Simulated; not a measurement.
# EuIrPb4Si2Tb2Sb4Pd2, r2SCAN: a self-consistent calculation at fixed positions

Program: an electronic-structure code (development build), plane waves with its own PAW datasets. The cell is a stack of two films. It was generated, and needn't be a real material.

## Input

Lengths are in Å, energies in eV and positions fractional. Keys for the starting density, mixing and convergence are left out.

```yaml
crystal:
  lattice:
    - [4.507886, 0.037286, -0.004079]
    - [-0.080101, -9.780628, 0.083994]
    - [-0.008396, -0.080474, 9.39915]
  atoms:
    - { symbol: Eu, position: [0.363135, 0.558244, 0.406104] }
    - { symbol: Ir, position: [0.440834, 0.033179, 0.406688] }
    - { symbol: Pb, position: [0.404285, 0.202495, 0.128497] }
    - { symbol: Pb, position: [0.98337, 0.207873, 0.395889] }
    - { symbol: Pb, position: [0.380665, 0.883284, 0.134931] }
    - { symbol: Pb, position: [0.95775, 0.883422, 0.378081] }
    - { symbol: Si, position: [0.877282, 0.397367, 0.119283] }
    - { symbol: Si, position: [0.903196, 0.677233, 0.118212] }
    - { symbol: Tb, position: [0.134582, 0.183567, 0.673805] }
    - { symbol: Tb, position: [0.631717, 0.698312, 0.899666] }
    - { symbol: Sb, position: [0.095145, 0.61813, 0.673366] }
    - { symbol: Sb, position: [0.645559, 0.282356, 0.874095] }
    - { symbol: Sb, position: [0.594316, 0.450943, 0.651919] }
    - { symbol: Sb, position: [0.102032, 0.437956, 0.892474] }
    - { symbol: Pd, position: [0.641878, 0.931971, 0.667892] }
    - { symbol: Pd, position: [0.122549, 0.971144, 0.876178] }
kpoints:
  mp_grid: { grid: [4, 2, 2], shift: [0.0, 0.5, 0.5] }
magnetization:
  spin_polarized: false
scf:
  occupations: { method: fermi_dirac }
  lower_state_search: standard
hamiltonian:
  pseudopotentials: { kind: paw }
  xc: r2scan
basis:
  ecutwfc: 500
```

## Result

- Free energy: -129547.1388 eV per cell, -8096.6962 eV per atom (its zero depends on the PAW datasets)
- Energy extrapolated to zero smearing: -129546.8728 eV per cell
- Valence electrons: 232
- k-points at the start of the run: 8
- Spin: not polarised

Electrons near each atom are the smooth valence density's integral over a sphere (radii in Å: Eu 1.40, Ir 1.40, Pb 1.40, Si 1.40, Tb 1.40, Sb 1.40, Pd 1.40). The spheres may overlap, only waves up to 11 Å⁻¹ are summed, and the values aren't ionic charges.

| Atom | Electrons |
|---|---|
| Eu 1 | 14.80 |
| Ir 2 | 15.98 |
| Pb 3 | 12.11 |
| Pb 4 | 12.19 |
| Pb 5 | 12.10 |
| Pb 6 | 12.13 |
| Si 7 | 3.28 |
| Si 8 | 3.26 |
| Tb 9 | 16.91 |
| Tb 10 | 16.97 |
| Sb 11 | 13.34 |
| Sb 12 | 13.47 |
| Sb 13 | 13.46 |
| Sb 14 | 13.54 |
| Pd 15 | 17.10 |
| Pd 16 | 17.14 |

Long-wave Fourier components of the smooth valence density, as its integral over the cell times exp(-iG·r), in electrons:

| h k l | d, Å | Re | Im |
|---|---|---|---|
| 0 1 0 | 9.779 | 17.8 | -7.24 |
| 0 0 1 | 9.398 | -7.28 | 37.6 |
| 0 1 1 | 6.835 | -5.47 | -13.0 |
| 0 1 -1 | 6.719 | -9.30 | 20.3 |
| 0 2 0 | 4.889 | 15.8 | 0.34 |
| 0 0 2 | 4.699 | -7.58 | 25.9 |
| 1 0 0 | 4.507 | -9.69 | -17.4 |
| 0 2 1 | 4.368 | -25.9 | 25.1 |
| 0 2 -1 | 4.307 | -21.7 | 10.8 |
| 0 1 2 | 4.264 | -9.17 | 4.60 |
| 0 1 -2 | 4.207 | -0.98 | 0.89 |
| 1 -1 0 | 4.119 | 9.29 | 0.88 |
| 1 1 0 | 4.068 | -10.1 | -13.3 |
| 1 0 -1 | 4.067 | 10.3 | -7.22 |

This state isn't known to be the ground state.
